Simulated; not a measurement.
# Sn4P6Te2, PBEsol with spin-orbit coupling: a self-consistent calculation at fixed positions

Program: an electronic-structure code (development build), plane waves with its own PAW datasets. The cell is a known structure type with other elements put in, at an estimated volume. It was generated, and needn't be a real material.

## Input

Lengths are in Å, energies in eV and positions fractional. Keys for the starting density, mixing and convergence are left out.

```yaml
crystal:
  lattice:
    - [4.118192, 4.633667, 0.0]
    - [4.118192, -4.633667, 0.0]
    - [1.373682, 0.0, -7.558863]
  atoms:
    - { symbol: Sn, position: [0.147, 0.853, 0.0] }
    - { symbol: Sn, position: [0.853, 0.147, 0.5] }
    - { symbol: Sn, position: [0.651, 0.357, 0.92] }
    - { symbol: Sn, position: [0.357, 0.651, 0.42] }
    - { symbol: P, position: [0.168, 0.092, 0.685] }
    - { symbol: P, position: [0.092, 0.168, 0.185] }
    - { symbol: P, position: [0.042, 0.458, 0.995] }
    - { symbol: P, position: [0.458, 0.042, 0.495] }
    - { symbol: P, position: [0.418, 0.338, 0.21] }
    - { symbol: P, position: [0.338, 0.418, 0.71] }
    - { symbol: Te, position: [0.623, 0.875, 0.93] }
    - { symbol: Te, position: [0.875, 0.623, 0.43] }
kpoints:
  mp_grid: { grid: [3, 3, 3], shift: [0.0, 0.0, 0.0] }
magnetization:
  noncollinear: true
  spin_orbit: true
scf:
  occupations: { method: fermi_dirac }
hamiltonian:
  pseudopotentials: { kind: paw_fr }
  xc: pbesol
basis:
  ecutwfc: 420
```

## Result

- Free energy: -42054.0886 eV per cell, -3504.5074 eV per atom (its zero depends on the PAW datasets)
- Energy extrapolated to zero smearing: -42053.9921 eV per cell
- Valence electrons: 118
- k-points at the start of the run: 10
- Spin: spinor wavefunctions, with every site's spin moment under 0.01 μB

Electrons near each atom are the smooth valence density's integral over a sphere (radii in Å: Sn 1.40, P 1.39, Te 1.40). The spheres may overlap, only waves up to 11 Å⁻¹ are summed, and the values aren't ionic charges.

| Atom | Electrons |
|---|---|
| Sn 1 | 12.32 |
| Sn 2 | 12.32 |
| Sn 3 | 12.29 |
| Sn 4 | 12.29 |
| P 5 | 4.68 |
| P 6 | 4.68 |
| P 7 | 4.54 |
| P 8 | 4.54 |
| P 9 | 4.51 |
| P 10 | 4.51 |
| Te 11 | 14.06 |
| Te 12 | 14.06 |

Long-wave Fourier components of the smooth valence density, as its integral over the cell times exp(-iG·r), in electrons:

| h k l | d, Å | Re | Im |
|---|---|---|---|
| 0 1 0 | 6.100 | -0.41 | 7.05 |
| 1 0 0 | 6.100 | -0.41 | 7.05 |
| 0 1 1 | 5.094 | 15.8 | 8.94 |
| 1 0 1 | 5.094 | -15.8 | -8.94 |
| 1 -1 0 | 4.634 | -6.28 | 0.00 |
| 0 1 -1 | 4.463 | 3.14 | -5.46 |
| 1 0 -1 | 4.463 | -3.14 | 5.46 |
| 1 1 0 | 4.052 | 11.0 | -1.26 |
| 1 -1 1 | 3.950 | -0.96 | -11.8 |
| 1 -1 -1 | 3.950 | 0.96 | -11.8 |
| 0 0 2 | 3.779 | 40.9 | 27.5 |
| 0 1 2 | 3.426 | -9.40 | 3.16 |
| 1 0 2 | 3.426 | -9.40 | 3.16 |
| 0 2 0 | 3.050 | -5.60 | 0.20 |

This state isn't known to be the ground state.
